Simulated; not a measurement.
# SiGeI6, r2SCAN: a self-consistent calculation at fixed positions

Program: an electronic-structure code (development build), plane waves with its own PAW datasets. The cell is a crystal's, with a point defect. It was generated, and needn't be a real material.

## Input

Lengths are in Å, energies in eV and positions fractional. Keys for the starting density, mixing and convergence are left out.

```yaml
crystal:
  lattice:
    - [7.416601, 0.265773, -0.132917]
    - [-3.478134, 6.057727, 0.030318]
    - [-0.140015, -0.04396, 7.497438]
  atoms:
    - { symbol: Si, position: [0.320686, 0.646611, 0.263285] }
    - { symbol: Ge, position: [0.654488, 0.333548, 0.75854] }
    - { symbol: I, position: [0.039518, 0.341498, 0.271107] }
    - { symbol: I, position: [0.66796, 0.05351, 0.755795] }
    - { symbol: I, position: [0.631415, 0.660369, 0.269843] }
    - { symbol: I, position: [0.949904, 0.654224, 0.748227] }
    - { symbol: I, position: [0.342274, 0.003518, 0.271066] }
    - { symbol: I, position: [0.3893, 0.345743, 0.714878] }
kpoints:
  mp_grid: { grid: [3, 3, 3], shift: [0.5, 0.5, 0.0] }
magnetization:
  spin_polarized: false
scf:
  occupations: { method: fermi_dirac, width: 0.0231 }
  lower_state_search: "off"
hamiltonian:
  pseudopotentials: { kind: paw }
  xc: r2scan
basis:
  ecutwfc: 500
```

## Result

- Free energy: -50102.7645 eV per cell, -6262.8456 eV per atom (its zero depends on the PAW datasets)
- Energy extrapolated to zero smearing: -50102.7555 eV per cell
- Valence electrons: 120
- k-points at the start of the run: 14
- Spin: not polarised

Electrons near each atom are the smooth valence density's integral over a sphere (radii in Å: Si 1.40, Ge 1.40, I 1.40). The spheres may overlap, only waves up to 11 Å⁻¹ are summed, and the values aren't ionic charges.

| Atom | Electrons |
|---|---|
| Si 1 | 3.90 |
| Ge 2 | 14.58 |
| I 3 | 15.26 |
| I 4 | 15.54 |
| I 5 | 15.22 |
| I 6 | 15.21 |
| I 7 | 15.12 |
| I 8 | 15.51 |

Long-wave Fourier components of the smooth valence density, as its integral over the cell times exp(-iG·r), in electrons:

| h k l | d, Å | Re | Im |
|---|---|---|---|
| 0 0 1 | 7.493 | -8.49 | 9.68 |
| 1 0 0 | 6.561 | -16.9 | 10.6 |
| 0 1 0 | 6.178 | -12.0 | -13.5 |
| 1 -1 0 | 6.153 | -5.87 | -13.0 |
| 1 0 -1 | 5.029 | 26.4 | 9.81 |
| 1 0 1 | 4.848 | -22.1 | -2.38 |
| 1 -1 -1 | 4.815 | -27.6 | 7.13 |
| 0 1 -1 | 4.790 | -13.9 | 7.39 |
| 0 1 1 | 4.744 | 18.0 | -4.29 |
| 1 -1 1 | 4.698 | 20.4 | -7.00 |
| 0 0 2 | 3.747 | -80.9 | 6.07 |
| 1 1 0 | 3.715 | -18.7 | 2.54 |
| 2 -1 0 | 3.699 | -15.9 | 3.11 |
| 1 -2 0 | 3.493 | -26.6 | -4.94 |

This state isn't known to be the ground state.
